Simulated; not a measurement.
# Rh2MnSn, PBE0: a self-consistent calculation at fixed positions

Program: an electronic-structure code (development build), plane waves with its own PAW datasets. The cell is strained, with displaced atoms. It was generated, and needn't be a real material.

## Input

Lengths are in Å, energies in eV and positions fractional. Keys for the starting density, mixing and convergence are left out.

```yaml
crystal:
  lattice:
    - [-0.010964, 3.078088, 3.086939]
    - [3.10828, -0.022683, 3.098657]
    - [3.086168, 3.067694, -0.00057]
  atoms:
    - { symbol: Rh, position: [0.284762, 0.230248, 0.219684] }
    - { symbol: Rh, position: [0.757776, 0.72778, 0.753921] }
    - { symbol: Mn, position: [0.95841, 0.030107, 0.024768] }
    - { symbol: Sn, position: [0.477577, 0.509916, 0.520161] }
kpoints:
  mp_grid: { grid: [3, 3, 3], shift: [0, 0, 0] }
magnetization:
  spin_polarized: false
scf:
  occupations: { method: fermi_dirac }
hamiltonian:
  pseudopotentials: { kind: paw }
  xc: pbe0
basis:
  ecutwfc: 420
```

## Result

The hybrid ran on the mesh above. Its free energy and density were then corrected to a 5×5×5 mesh, by adding the change that a PBE run showed between the two meshes.

- Free energy: -22732.7652 eV per cell, -5683.1913 eV per atom (its zero depends on the PAW datasets)
- Valence electrons: 63
- k-points at the start of the run: 14
- Spin: not polarised

Electrons near each atom are the smooth valence density's integral over a sphere (radii in Å: Rh 1.40, Mn 1.40, Sn 1.40). The spheres may overlap, only waves up to 11 Å⁻¹ are summed, and the values aren't ionic charges.

| Atom | Electrons |
|---|---|
| Rh 1 | 16.53 |
| Rh 2 | 16.49 |
| Mn 3 | 14.57 |
| Sn 4 | 12.60 |

Long-wave Fourier components of the smooth valence density, as its integral over the cell times exp(-iG·r), in electrons:

| h k l | d, Å | Re | Im |
|---|---|---|---|
| 0 1 0 | 3.594 | 1.73 | -1.61 |
| 1 0 0 | 3.575 | -0.25 | 1.94 |
| 0 0 1 | 3.560 | 4.68 | -0.38 |
| 1 1 1 | 3.559 | 1.71 | -0.54 |
| 0 1 1 | 3.103 | -3.30 | -9.94 |
| 1 1 0 | 3.093 | -3.04 | 1.48 |
| 1 0 1 | 3.084 | -3.14 | 2.37 |
| 1 -1 0 | 2.199 | 27.9 | 0.75 |
| 1 2 1 | 2.194 | 28.6 | 0.36 |
| 0 1 -1 | 2.188 | 29.0 | 0.83 |
| 1 0 -1 | 2.187 | 27.6 | 1.65 |
| 2 1 1 | 2.180 | 28.8 | 1.19 |
| 1 1 2 | 2.176 | 28.4 | -0.48 |
| 0 2 1 | 1.877 | 0.32 | -2.79 |

This state isn't known to be the ground state.
